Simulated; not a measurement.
# GeRbI3, PBE: a self-consistent calculation at fixed positions

Program: an electronic-structure code (development build), plane waves with its own PAW datasets. The cell is strained, with displaced atoms. It was generated, and needn't be a real material. It carries a charge of +1 e.

## Input

Lengths are in Å, energies in eV and positions fractional. Keys for the starting density, mixing and convergence are left out.

```yaml
crystal:
  lattice:
    - [5.822341, -0.016171, -0.014639]
    - [-0.016171, 5.80406, 0.017253]
    - [-0.014639, 0.017253, 5.777704]
  atoms:
    - { symbol: Ge, position: [0.050219, 0.043138, 0.025382], spin: 0.2 }
    - { symbol: Rb, position: [0.508908, 0.524949, 0.542706], spin: 0.2 }
    - { symbol: I, position: [0.516445, 0.00505, 0.95371], spin: 0.2 }
    - { symbol: I, position: [0.984491, 0.415828, 0.95789], spin: 0.2 }
    - { symbol: I, position: [0.118115, 0.059017, 0.504084], spin: 0.2 }
kpoints:
  mp_grid: { grid: [3, 3, 3], shift: [0.0, 0.0, 0.5] }
magnetization:
  spin_polarized: true
scf:
  occupations: { method: fermi_dirac, width: 0.0204 }
hamiltonian:
  pseudopotentials: { kind: paw }
  xc: pbe
basis:
  ecutwfc: 420
total_charge: 1.0
```

## Result

- Free energy: -30108.1900 eV per cell, -6021.6380 eV per atom (its zero depends on the PAW datasets)
- Energy extrapolated to zero smearing: -30108.1864 eV per cell
- Valence electrons: 73
- k-points at the start of the run: 14
- Spin: collinear, with every site's spin moment under 0.01 μB

Electrons near each atom are the smooth valence density's integral over a sphere (radii in Å: Ge 1.40, Rb 1.40, I 1.40). The spheres may overlap, only waves up to 11 Å⁻¹ are summed, and the values aren't ionic charges.

| Atom | Electrons |
|---|---|
| Ge 1 | 12.92 |
| Rb 2 | 7.42 |
| I 3 | 15.01 |
| I 4 | 15.23 |
| I 5 | 15.03 |

Long-wave Fourier components of the smooth valence density, as the integral over the cell of the density times exp(-iG·r), in electrons:

| h k l | d, Å | Re | Im |
|---|---|---|---|
| 1 0 0 | 5.822 | 15.4 | -10.3 |
| 0 1 0 | 5.804 | 20.5 | -15.2 |
| 0 0 1 | 5.778 | 18.7 | 8.18 |
| 1 -1 0 | 4.122 | 4.42 | 1.71 |
| 1 0 -1 | 4.111 | 7.76 | 10.5 |
| 0 1 1 | 4.107 | 6.93 | -7.85 |
| 1 1 0 | 4.099 | -2.29 | -24.2 |
| 1 0 1 | 4.091 | 5.50 | 3.92 |
| 0 1 -1 | 4.082 | 4.54 | -3.58 |
| 1 -1 -1 | 3.368 | -23.6 | 14.2 |
| 1 1 1 | 3.344 | -19.1 | -4.95 |
| 1 -1 1 | 3.343 | -26.5 | 2.44 |
| 1 1 -1 | 3.342 | -20.9 | 5.89 |
| 2 0 0 | 2.911 | 31.8 | -15.9 |

This state isn't known to be the ground state.
